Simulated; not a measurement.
# Gd2Ru4Si2C2, PBE: a self-consistent calculation at fixed positions

Program: an electronic-structure code (development build), plane waves with its own PAW datasets. The cell is disordered. It was generated, and needn't be a real material.

## Input

Lengths are in Å, energies in eV and positions fractional. Keys for the starting density, mixing and convergence are left out.

```yaml
crystal:
  lattice:
    - [4.827506, 0.095373, 0.278993]
    - [0.192654, 4.845874, -0.505852]
    - [-0.516124, -0.238466, 6.674032]
  atoms:
    - { symbol: Gd, position: [0.539854, 0.77152, 0.712648] }
    - { symbol: Gd, position: [0.6231, 0.935642, 0.238683] }
    - { symbol: Ru, position: [0.471857, 0.318352, 0.936036] }
    - { symbol: Ru, position: [0.116652, 0.928015, 0.007352] }
    - { symbol: Ru, position: [0.183498, 0.276713, 0.442581] }
    - { symbol: Ru, position: [0.959414, 0.447171, 0.069406] }
    - { symbol: Si, position: [0.729558, 0.457597, 0.380889] }
    - { symbol: Si, position: [0.133742, 0.789392, 0.426042] }
    - { symbol: C, position: [0.347108, 0.524342, 0.231519] }
    - { symbol: C, position: [0.079599, 0.208462, 0.782763] }
kpoints:
  mp_grid: { grid: [4, 4, 3], shift: [0.5, 0.5, 0.5] }
magnetization:
  spin_polarized: false
scf:
  occupations: { method: fermi_dirac }
  lower_state_search: "off"
hamiltonian:
  pseudopotentials: { kind: paw }
  xc: pbe
basis:
  ecutwfc: 420
```

## Result

- Free energy: -43935.1550 eV per cell, -4393.5155 eV per atom (its zero depends on the PAW datasets)
- Energy extrapolated to zero smearing: -43934.3824 eV per cell
- Valence electrons: 116
- k-points at the start of the run: 24
- Spin: not polarised

Electrons near each atom are the smooth valence density's integral over a sphere (radii in Å: Gd 1.40, Ru 1.40, Si 1.40, C 1.06). The spheres may overlap, only waves up to 11 Å⁻¹ are summed, and the values aren't ionic charges.

| Atom | Electrons |
|---|---|
| Gd 1 | 16.03 |
| Gd 2 | 16.26 |
| Ru 3 | 15.26 |
| Ru 4 | 15.22 |
| Ru 5 | 15.32 |
| Ru 6 | 15.50 |
| Si 7 | 3.95 |
| Si 8 | 3.85 |
| C 9 | 3.86 |
| C 10 | 3.50 |

Long-wave Fourier components of the smooth valence density, as the integral over the cell of the density times exp(-iG·r), in electrons:

| h k l | d, Å | Re | Im |
|---|---|---|---|
| 0 0 1 | 6.630 | 20.6 | -10.1 |
| 1 0 0 | 4.829 | -6.91 | -9.69 |
| 0 1 0 | 4.821 | 2.69 | -4.40 |
| 0 1 -1 | 4.190 | 4.14 | 0.75 |
| 1 0 -1 | 3.928 | 1.98 | 12.7 |
| 1 0 1 | 3.880 | 8.93 | -8.27 |
| 0 1 1 | 3.661 | -5.68 | -4.05 |
| 1 1 0 | 3.502 | -18.8 | -9.46 |
| 1 -1 0 | 3.328 | 7.09 | 11.8 |
| 0 0 2 | 3.315 | 7.01 | 1.70 |
| 1 1 -1 | 3.250 | 2.40 | -4.53 |
| 1 -1 1 | 3.086 | -3.37 | -11.1 |
| 1 1 1 | 2.963 | 21.5 | 16.2 |
| 0 1 -2 | 2.931 | -26.0 | -22.0 |

This state isn't known to be the ground state. Spin polarisation was switched off, and a magnetic state may lie much lower.
